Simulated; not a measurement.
# Ba2FeMoO5, PBEsol: a self-consistent calculation at fixed positions

Program: an electronic-structure code (development build), plane waves with its own PAW datasets. The cell is a crystal's, with a point defect. It was generated, and needn't be a real material.

## Input

Lengths are in Å, energies in eV and positions fractional. Keys for the starting density, mixing and convergence are left out.

```yaml
crystal:
  lattice:
    - [-0.166614, 3.926305, 3.9247]
    - [3.902498, -0.05483, 3.812916]
    - [3.945984, 3.858007, -0.098317]
  atoms:
    - { symbol: Ba, position: [0.239201, 0.264936, 0.218199] }
    - { symbol: Ba, position: [0.777205, 0.760337, 0.769062] }
    - { symbol: Fe, position: [0.559981, 0.508152, 0.428942] }
    - { symbol: Mo, position: [0.010915, 0.026578, 0.982342] }
    - { symbol: O, position: [0.75697, 0.248242, 0.248027] }
    - { symbol: O, position: [0.240806, 0.702309, 0.81659] }
    - { symbol: O, position: [0.708922, 0.267006, 0.773272] }
    - { symbol: O, position: [0.262325, 0.210599, 0.741599] }
    - { symbol: O, position: [0.744137, 0.778707, 0.229195] }
kpoints:
  mp_grid: { grid: [4, 4, 4], shift: [0.5, 0.5, 0.0] }
magnetization:
  spin_polarized: false
scf:
  occupations: { method: fermi_dirac, width: 0.0167 }
  lower_state_search: "off"
hamiltonian:
  pseudopotentials: { kind: paw }
  xc: pbesol
total_charge: -1
basis:
  ecutwfc: 420
```

## Result

- Free energy: -23865.8551 eV per cell, -2651.7617 eV per atom (its zero depends on the PAW datasets)
- Energy extrapolated to zero smearing: -23865.8517 eV per cell
- Valence electrons: 81
- k-points at the start of the run: 32
- Spin: not polarised

Electrons near each atom are the smooth valence density's integral over a sphere (radii in Å: Ba 1.40, Fe 1.40, Mo 1.40, O 0.95). The spheres may overlap, only waves up to 11 Å⁻¹ are summed, and the values aren't ionic charges.

| Atom | Electrons |
|---|---|
| Ba 1 | 7.61 |
| Ba 2 | 7.58 |
| Fe 3 | 16.65 |
| Mo 4 | 13.85 |
| O 5 | 5.80 |
| O 6 | 5.71 |
| O 7 | 5.70 |
| O 8 | 5.83 |
| O 9 | 5.77 |

Long-wave Fourier components of the smooth valence density, as its integral over the cell times exp(-iG·r), in electrons:

| h k l | d, Å | Re | Im |
|---|---|---|---|
| 1 0 0 | 4.690 | -2.14 | 9.39 |
| 0 0 1 | 4.584 | 3.56 | 0.13 |
| 0 1 0 | 4.518 | -3.32 | -6.32 |
| 1 1 1 | 4.436 | -4.95 | 4.20 |
| 0 1 1 | 4.002 | 16.0 | 5.35 |
| 1 0 1 | 3.918 | 27.2 | -0.36 |
| 1 1 0 | 3.914 | 15.9 | -4.01 |
| 1 0 -1 | 2.875 | 8.31 | -9.19 |
| 1 -1 0 | 2.844 | 19.5 | -3.32 |
| 2 1 1 | 2.772 | 18.3 | -8.02 |
| 0 1 -1 | 2.766 | 16.9 | -4.76 |
| 1 1 2 | 2.757 | 17.9 | 8.82 |
| 1 2 1 | 2.727 | 10.9 | -5.76 |
| 1 -1 -1 | 2.462 | -5.51 | 10.5 |

This state isn't known to be the ground state.
